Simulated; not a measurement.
# Ag2Ti6, PBE: a self-consistent calculation at fixed positions

Program: an electronic-structure code (development build), plane waves with its own PAW datasets. The cell is a crystal's, with a point defect. It was generated, and needn't be a real material.

## Input

Lengths are in Å, energies in eV and positions fractional. Keys for the starting density, mixing and convergence are left out.

```yaml
crystal:
  lattice:
    - [4.101939, 0.027568, 0.014709]
    - [0.041445, 4.103139, 3.843248]
    - [-0.013692, -4.090283, 3.829621]
  atoms:
    - { symbol: Ag, position: [0.966386, 0.545074, 0.969407] }
    - { symbol: Ti, position: [0.00594, 0.008892, 0.50339] }
    - { symbol: Ti, position: [0.579324, 0.241868, 0.25971] }
    - { symbol: Ti, position: [0.478494, 0.733057, 0.707408] }
    - { symbol: Ti, position: [0.053653, 0.016857, 0.063449] }
    - { symbol: Ag, position: [0.013124, 0.509212, 0.507317] }
    - { symbol: Ti, position: [0.479986, 0.68906, 0.275987] }
    - { symbol: Ti, position: [0.495825, 0.299755, 0.820121] }
kpoints:
  mp_grid: { grid: [5, 3, 3], shift: [0.0, 0.0, 0.5] }
magnetization:
  spin_polarized: false
scf:
  occupations: { method: fermi_dirac }
  lower_state_search: "off"
hamiltonian:
  pseudopotentials: { kind: paw }
  xc: pbe
basis:
  ecutwfc: 420
```

## Result

- Free energy: -30175.5634 eV per cell, -3771.9454 eV per atom (its zero depends on the PAW datasets)
- Energy extrapolated to zero smearing: -30175.3670 eV per cell
- Valence electrons: 110
- k-points at the start of the run: 23
- Spin: not polarised

Electrons near each atom are the smooth valence density's integral over a sphere (radii in Å: Ag 1.40, Ti 1.40). The spheres may overlap, only waves up to 11 Å⁻¹ are summed, and the values aren't ionic charges.

| Atom | Electrons |
|---|---|
| Ag 1 | 18.49 |
| Ti 2 | 11.05 |
| Ti 3 | 11.22 |
| Ti 4 | 11.19 |
| Ti 5 | 11.08 |
| Ag 6 | 18.53 |
| Ti 7 | 11.18 |
| Ti 8 | 11.08 |

Long-wave Fourier components of the smooth valence density, as its integral over the cell times exp(-iG·r), in electrons:

| h k l | d, Å | Re | Im |
|---|---|---|---|
| 0 1 0 | 5.609 | -19.9 | 3.70 |
| 0 0 1 | 5.591 | -1.72 | -1.04 |
| 1 0 0 | 4.102 | 12.4 | 0.33 |
| 0 1 -1 | 4.096 | 2.53 | 3.36 |
| 0 1 1 | 3.836 | -3.09 | -11.0 |
| 1 1 0 | 3.334 | -0.38 | -1.18 |
| 1 0 -1 | 3.313 | -3.64 | 1.56 |
| 1 0 1 | 3.301 | 1.40 | 2.27 |
| 1 -1 0 | 3.288 | -9.50 | -6.34 |
| 1 1 -1 | 2.918 | -0.76 | 10.7 |
| 1 -1 1 | 2.879 | 2.33 | -14.4 |
| 1 1 1 | 2.812 | -1.99 | -5.76 |
| 0 2 0 | 2.805 | 11.4 | -13.0 |
| 0 0 2 | 2.796 | 11.0 | 3.07 |

This state isn't known to be the ground state.
